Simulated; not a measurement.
# Fe8Hf4, a composed functional +U: a self-consistent calculation at fixed positions

Program: an electronic-structure code (development build), plane waves with its own PAW datasets. The cell is a known structure type with other elements put in, at an estimated volume. It was generated, and needn't be a real material.

## Input

Lengths are in Å, energies in eV and positions fractional. Keys for the starting density, mixing and convergence are left out.

```yaml
crystal:
  lattice:
    - [5.101673, 0.0, 0.0]
    - [-2.550837, 4.418181, 0.0]
    - [0.0, 0.0, 8.332237]
  atoms:
    - { symbol: Fe, position: [0.0, 0.0, 0.0] }
    - { symbol: Fe, position: [0.0, 0.0, 0.5] }
    - { symbol: Hf, position: [0.3333, 0.6667, 0.0647] }
    - { symbol: Hf, position: [0.6666, 0.3333, 0.5647] }
    - { symbol: Hf, position: [0.3333, 0.6667, 0.4353] }
    - { symbol: Hf, position: [0.6667, 0.3334, 0.9353] }
    - { symbol: Fe, position: [0.8295, 0.659, 0.25] }
    - { symbol: Fe, position: [0.1705, 0.8295, 0.75] }
    - { symbol: Fe, position: [0.341, 0.1705, 0.25] }
    - { symbol: Fe, position: [0.1705, 0.341, 0.75] }
    - { symbol: Fe, position: [0.8295, 0.1705, 0.25] }
    - { symbol: Fe, position: [0.659, 0.8295, 0.75] }
kpoints:
  mp_grid: { grid: [4, 4, 2], shift: [0.0, 0.0, 0.5] }
magnetization:
  spin_polarized: false
scf:
  occupations: { method: gaussian, width: 0.0571 }
  lower_state_search: "off"
hamiltonian:
  pseudopotentials: { kind: paw }
  xc: { exchange: { pbe: 0.31, rpw86: 0.69 }, correlation: lyp }
  hubbard:
    projectors: all-electron-ortho-atomic
    sites: [{ species: Hf, l: d, u_eff: 3.52 }]
basis:
  ecutwfc: 420
```

## Result

- Free energy: -99008.8721 eV per cell, -8250.7393 eV per atom (its zero depends on the PAW datasets)
- Energy extrapolated to zero smearing: -99008.8487 eV per cell
- Valence electrons: 232
- k-points at the start of the run: 10
- Spin: not polarised

Electrons near each atom are the smooth valence density's integral over a sphere (radii in Å: Fe 1.40, Hf 1.40). The spheres may overlap, only waves up to 11 Å⁻¹ are summed, and the values aren't ionic charges.

| Atom | Electrons |
|---|---|
| Fe 1 | 15.80 |
| Fe 2 | 15.80 |
| Hf 3 | 23.86 |
| Hf 4 | 23.86 |
| Hf 5 | 23.86 |
| Hf 6 | 23.86 |
| Fe 7 | 15.83 |
| Fe 8 | 15.83 |
| Fe 9 | 15.83 |
| Fe 10 | 15.83 |
| Fe 11 | 15.83 |
| Fe 12 | 15.83 |

Eigenvalues of the Hubbard occupation matrices (for one spin):

- Hf 3 5d: 0.28 0.28 0.29 0.32 0.32
- Hf 4 5d: 0.28 0.28 0.29 0.32 0.32
- Hf 5 5d: 0.28 0.28 0.29 0.32 0.32
- Hf 6 5d: 0.28 0.28 0.29 0.32 0.32

Long-wave Fourier components of the smooth valence density, as its integral over the cell times exp(-iG·r), in electrons:

| h k l | d, Å | Re | Im |
|---|---|---|---|
| 0 1 0 | 4.418 | -3.64 | 0.01 |
| 1 0 0 | 4.418 | -3.64 | -0.01 |
| 1 -1 0 | 4.418 | -3.65 | -0.01 |
| 0 0 2 | 4.166 | 3.28 | 0.00 |
| 0 1 1 | 3.903 | 3.58 | 0.00 |
| 0 1 -1 | 3.903 | -3.60 | 0.01 |
| 1 0 1 | 3.903 | -3.58 | 0.00 |
| 1 0 -1 | 3.903 | 3.60 | 0.01 |
| 1 -1 1 | 3.903 | 3.59 | 0.01 |
| 1 -1 -1 | 3.903 | -3.59 | -0.01 |
| 0 1 2 | 3.031 | -10.4 | 0.00 |
| 0 1 -2 | 3.031 | -10.4 | 0.01 |
| 1 0 2 | 3.031 | -10.4 | 0.00 |
| 1 0 -2 | 3.031 | -10.4 | -0.01 |

This state isn't known to be the ground state.
